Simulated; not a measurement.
# GaHGeLu, PBEsol: a self-consistent calculation at fixed positions

Program: an electronic-structure code (development build), plane waves with its own PAW datasets. The cell is a known structure type with other elements put in, then strained and with its atoms displaced. It was generated, and needn't be a real material.

## Input

Lengths are in Å, energies in eV and positions fractional. Keys for the starting density, mixing and convergence are left out.

```yaml
crystal:
  lattice:
    - [2.002409, 3.47489, 0.001884]
    - [-2.007831, 3.47802, -0.00121]
    - [0.003577, 0.00045, 4.638936]
  atoms:
    - { symbol: Ga, position: [0.676002, 0.653447, 0.587929] }
    - { symbol: H, position: [0.658875, 0.657338, 0.908427] }
    - { symbol: Ge, position: [0.347035, 0.326438, 0.421987] }
    - { symbol: Lu, position: [0.991401, 0.005363, 0.992571] }
kpoints:
  mp_grid: { grid: [5, 5, 4], shift: [0.5, 0.0, 0.0] }
magnetization:
  spin_polarized: false
scf:
  occupations: { method: cold, width: 0.1478 }
  lower_state_search: "off"
hamiltonian:
  pseudopotentials: { kind: paw }
  xc: pbesol
basis:
  ecutwfc: 420
```

## Result

- Free energy: -22624.3621 eV per cell, -5656.0905 eV per atom (its zero depends on the PAW datasets)
- Energy extrapolated to zero smearing: -22624.3593 eV per cell
- Valence electrons: 53
- k-points at the start of the run: 51
- Spin: not polarised

Electrons near each atom are the smooth valence density's integral over a sphere (radii in Å: Ga 1.40, H 0.66, Ge 1.40, Lu 1.40). The spheres may overlap, only waves up to 11 Å⁻¹ are summed, and the values aren't ionic charges.

| Atom | Electrons |
|---|---|
| Ga 1 | 12.61 |
| H 2 | 0.73 |
| Ge 3 | 13.16 |
| Lu 4 | 22.83 |

Long-wave Fourier components of the smooth valence density, as its integral over the cell times exp(-iG·r), in electrons:

| h k l | d, Å | Re | Im |
|---|---|---|---|
| 0 0 1 | 4.639 | 1.79 | 1.61 |
| 1 1 0 | 3.477 | 8.68 | 0.42 |
| 0 1 0 | 3.476 | 7.66 | -1.29 |
| 1 0 0 | 3.471 | 7.67 | 1.77 |
| 0 1 -1 | 2.784 | 31.9 | 1.04 |
| 1 1 1 | 2.782 | 31.6 | -0.41 |
| 1 1 -1 | 2.782 | 15.3 | -1.35 |
| 1 0 1 | 2.781 | 16.0 | 2.45 |
| 0 1 1 | 2.780 | 16.1 | 1.03 |
| 1 0 -1 | 2.777 | 31.9 | 0.35 |
| 0 0 2 | 2.320 | 22.5 | 1.65 |
| 1 2 0 | 2.008 | 27.2 | 0.66 |
| 2 1 0 | 2.005 | 27.1 | -0.17 |
| 1 -1 0 | 2.005 | 27.0 | -0.82 |

This state isn't known to be the ground state.
